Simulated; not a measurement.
# LaPd2Si2Pt5AsMn, r2SCAN: a self-consistent calculation at fixed positions

Program: an electronic-structure code (development build), plane waves with its own PAW datasets. The cell is a stack of two films. It was generated, and needn't be a real material.

## Input

Lengths are in Å, energies in eV and positions fractional. Keys for the starting density, mixing and convergence are left out.

```yaml
crystal:
  lattice:
    - [4.041473, -0.031791, -0.010144]
    - [-0.031791, 4.21513, 0.022567]
    - [-0.031014, 0.068993, 12.450869]
  atoms:
    - { symbol: La, position: [0.062653, 0.597, 0.262975] }
    - { symbol: Pd, position: [0.602781, 0.577018, 0.038663] }
    - { symbol: Pd, position: [0.068486, 0.12052, 0.054067] }
    - { symbol: Si, position: [0.572368, 0.160924, 0.383334] }
    - { symbol: Si, position: [0.587038, 0.121714, 0.159051] }
    - { symbol: Pt, position: [0.573276, 0.681372, 0.539661] }
    - { symbol: Pt, position: [0.014252, 0.115658, 0.536721] }
    - { symbol: Pt, position: [0.52681, 0.672708, 0.767753] }
    - { symbol: Pt, position: [0.014139, 0.188447, 0.771038] }
    - { symbol: Pt, position: [0.534907, 0.121664, 0.90411] }
    - { symbol: As, position: [0.503822, 0.123813, 0.650464] }
    - { symbol: Mn, position: [0.035437, 0.641292, 0.915111] }
kpoints:
  mp_grid: { grid: [5, 4, 2], shift: [0.0, 0.5, 0.5] }
magnetization:
  spin_polarized: false
scf:
  occupations: { method: fermi_dirac }
  lower_state_search: "off"
hamiltonian:
  pseudopotentials: { kind: paw }
  xc: r2scan
basis:
  ecutwfc: 500
```

## Result

- Free energy: -92967.5998 eV per cell, -7747.3000 eV per atom (its zero depends on the PAW datasets)
- Energy extrapolated to zero smearing: -92967.3871 eV per cell
- Valence electrons: 175
- k-points at the start of the run: 20
- Spin: not polarised

Electrons near each atom are the smooth valence density's integral over a sphere (radii in Å: La 1.40, Pd 1.40, Si 1.40, Pt 1.40, As 1.40, Mn 1.40). The spheres may overlap, only waves up to 11 Å⁻¹ are summed, and the values aren't ionic charges.

| Atom | Electrons |
|---|---|
| La 1 | 8.18 |
| Pd 2 | 17.55 |
| Pd 3 | 17.55 |
| Si 4 | 3.12 |
| Si 5 | 3.57 |
| Pt 6 | 17.05 |
| Pt 7 | 17.10 |
| Pt 8 | 17.14 |
| Pt 9 | 17.15 |
| Pt 10 | 17.21 |
| As 11 | 14.78 |
| Mn 12 | 14.49 |

Long-wave Fourier components of the smooth valence density, as its integral over the cell times exp(-iG·r), in electrons:

| h k l | d, Å | Re | Im |
|---|---|---|---|
| 0 0 1 | 12.450 | 20.7 | 46.1 |
| 0 0 2 | 6.225 | 23.1 | -9.08 |
| 0 1 0 | 4.215 | 9.20 | -8.39 |
| 0 0 3 | 4.150 | -4.00 | 4.03 |
| 1 0 0 | 4.041 | -7.92 | 8.59 |
| 0 1 1 | 4.005 | -3.65 | 9.73 |
| 0 1 -1 | 3.979 | -15.8 | -11.4 |
| 1 0 -1 | 3.849 | 9.47 | 13.0 |
| 1 0 1 | 3.838 | 2.62 | -16.4 |
| 0 1 2 | 3.508 | -4.61 | -6.04 |
| 0 1 -2 | 3.473 | 10.5 | 10.9 |
| 1 0 -2 | 3.397 | -0.70 | -0.34 |
| 1 0 2 | 3.382 | 4.24 | 13.6 |
| 0 0 4 | 3.113 | 21.7 | -28.1 |

This state isn't known to be the ground state.
